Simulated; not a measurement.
# SnSe4Cu2Zn, PBE: a self-consistent calculation at fixed positions

Program: an electronic-structure code (development build), plane waves with its own PAW datasets. The cell is a slab in vacuum. It was generated, and needn't be a real material.

## Input

Lengths are in Å, energies in eV and positions fractional. Keys for the starting density, mixing and convergence are left out.

```yaml
crystal:
  lattice:
    - [5.701391, 0.0, 0.0]
    - [0.028723, 5.734733, 0.0]
    - [0.0, 0.0, 17.67243]
  atoms:
    - { symbol: Sn, position: [0.81522, 0.844009, 0.182484] }
    - { symbol: Se, position: [0.057773, 0.084831, 0.259967] }
    - { symbol: Se, position: [0.553687, 0.085337, 0.1083] }
    - { symbol: Se, position: [0.53147, 0.579131, 0.266119] }
    - { symbol: Se, position: [0.065131, 0.565092, 0.10901] }
    - { symbol: Cu, position: [0.809307, 0.323758, 0.038226] }
    - { symbol: Cu, position: [0.306733, 0.806944, 0.037068] }
    - { symbol: Zn, position: [0.298882, 0.333268, 0.184795] }
kpoints:
  mp_grid: { grid: [3, 3, 1], shift: [0.0, 0.0, 0.0] }
magnetization:
  spin_polarized: false
scf:
  occupations: { method: fermi_dirac }
  lower_state_search: "off"
hamiltonian:
  pseudopotentials: { kind: paw }
  xc: pbe
basis:
  ecutwfc: 420
```

## Result

- Free energy: -44468.9947 eV per cell, -5558.6243 eV per atom (its zero depends on the PAW datasets)
- Energy extrapolated to zero smearing: -44468.9724 eV per cell
- Valence electrons: 128
- k-points at the start of the run: 5
- Spin: not polarised

Electrons near each atom are the smooth valence density's integral over a sphere (radii in Å: Sn 1.40, Se 1.40, Cu 1.40, Zn 1.40). The spheres may overlap, only waves up to 11 Å⁻¹ are summed, and the values aren't ionic charges.

| Atom | Electrons |
|---|---|
| Sn 1 | 12.42 |
| Se 2 | 15.06 |
| Se 3 | 15.20 |
| Se 4 | 14.89 |
| Se 5 | 15.23 |
| Cu 6 | 18.30 |
| Cu 7 | 18.25 |
| Zn 8 | 11.50 |

Long-wave Fourier components of the smooth valence density, as its integral over the cell times exp(-iG·r), in electrons:

| h k l | d, Å | Re | Im |
|---|---|---|---|
| 0 0 1 | 17.672 | 68.7 | -83.6 |
| 0 0 2 | 8.836 | -7.60 | -59.4 |
| 0 0 3 | 5.891 | -0.84 | -13.5 |
| 0 1 0 | 5.735 | -1.61 | -0.84 |
| 1 0 0 | 5.701 | 0.63 | -2.75 |
| 0 1 1 | 5.455 | -2.27 | -0.24 |
| 0 1 -1 | 5.455 | -0.14 | -0.71 |
| 1 0 1 | 5.426 | -1.28 | -1.03 |
| 1 0 -1 | 5.426 | 3.47 | 0.02 |
| 0 1 2 | 4.810 | -3.41 | 0.81 |
| 0 1 -2 | 4.810 | -0.40 | 1.05 |
| 1 0 2 | 4.791 | -0.62 | -0.07 |
| 1 0 -2 | 4.791 | 0.05 | 3.81 |
| 0 0 4 | 4.418 | 18.2 | -25.8 |

This state isn't known to be the ground state.
